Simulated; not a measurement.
# CH3Cl, a composed functional: a self-consistent calculation at fixed positions

Program: an electronic-structure code (development build), plane waves with its own PAW datasets. The system is an isolated atom, molecule or cluster in a periodic box.

## Input

Lengths are in Å, energies in eV and positions fractional. Keys for the starting density, mixing and convergence are left out.

```yaml
crystal:
  lattice:
    - [9.329026, 0.0, 0.0]
    - [0.0, 9.184862, 0.0]
    - [0.0, 0.0, 10.088486]
  atoms:
    - { symbol: C, position: [0.510550541, 0.461982381, 0.462277944], spin: 0.5 }
    - { symbol: H, position: [0.574970795, 0.416729573, 0.387328933] }
    - { symbol: Cl, position: [0.595897919, 0.452070039, 0.612671067], spin: 0.5 }
    - { symbol: H, position: [0.404102081, 0.436780028, 0.469838902] }
    - { symbol: H, position: [0.518050158, 0.583270427, 0.438370565] }
kpoints:
  mp_grid: { grid: [1, 1, 1], shift: [0.0, 0.0, 0.0] }
magnetization:
  spin_polarized: true
scf:
  occupations: { method: fermi_dirac, width: 0.0493 }
hamiltonian:
  pseudopotentials: { kind: paw }
  xc: { exchange: r2scan, correlation: pbesol }
basis:
  ecutwfc: 500
total_charge: -1
```

## Result

- Free energy: -1389.9341 eV per cell, -277.9868 eV per atom (its zero depends on the PAW datasets)
- Energy extrapolated to zero smearing: -1389.9341 eV per cell
- Valence electrons: 15
- k-points at the start of the run: 1
- Spin: collinear, with every site's spin moment under 0.01 μB

Electrons near each atom are the smooth valence density's integral over a sphere (radii in Å: C 1.06, H 0.66, Cl 1.28). The spheres may overlap, only waves up to 11 Å⁻¹ are summed, and the values aren't ionic charges.

| Atom | Electrons |
|---|---|
| C 1 | 4.65 |
| H 2 | 0.93 |
| Cl 3 | 6.47 |
| H 4 | 0.97 |
| H 5 | 0.83 |

Long-wave Fourier components of the smooth valence density, as its integral over the cell times exp(-iG·r), in electrons:

| h k l | d, Å | Re | Im |
|---|---|---|---|
| 0 0 1 | 10.088 | -11.2 | 2.26 |
| 1 0 0 | 9.329 | -11.6 | 3.95 |
| 0 1 0 | 9.185 | -12.3 | -3.17 |
| 1 0 1 | 6.849 | 7.43 | -4.38 |
| 1 0 -1 | 6.849 | 11.5 | -1.30 |
| 0 1 1 | 6.792 | 10.8 | 0.37 |
| 0 1 -1 | 6.792 | 9.12 | 4.58 |
| 1 1 0 | 6.545 | 11.4 | -0.94 |
| 1 -1 0 | 6.545 | 9.29 | -6.07 |
| 1 1 1 | 5.491 | -7.92 | 2.40 |
| 1 1 -1 | 5.491 | -10.3 | -1.42 |
| 1 -1 1 | 5.491 | -5.29 | 5.32 |
| 1 -1 -1 | 5.491 | -10.1 | 3.69 |
| 0 0 2 | 5.044 | 5.24 | -2.33 |

This state isn't known to be the ground state.
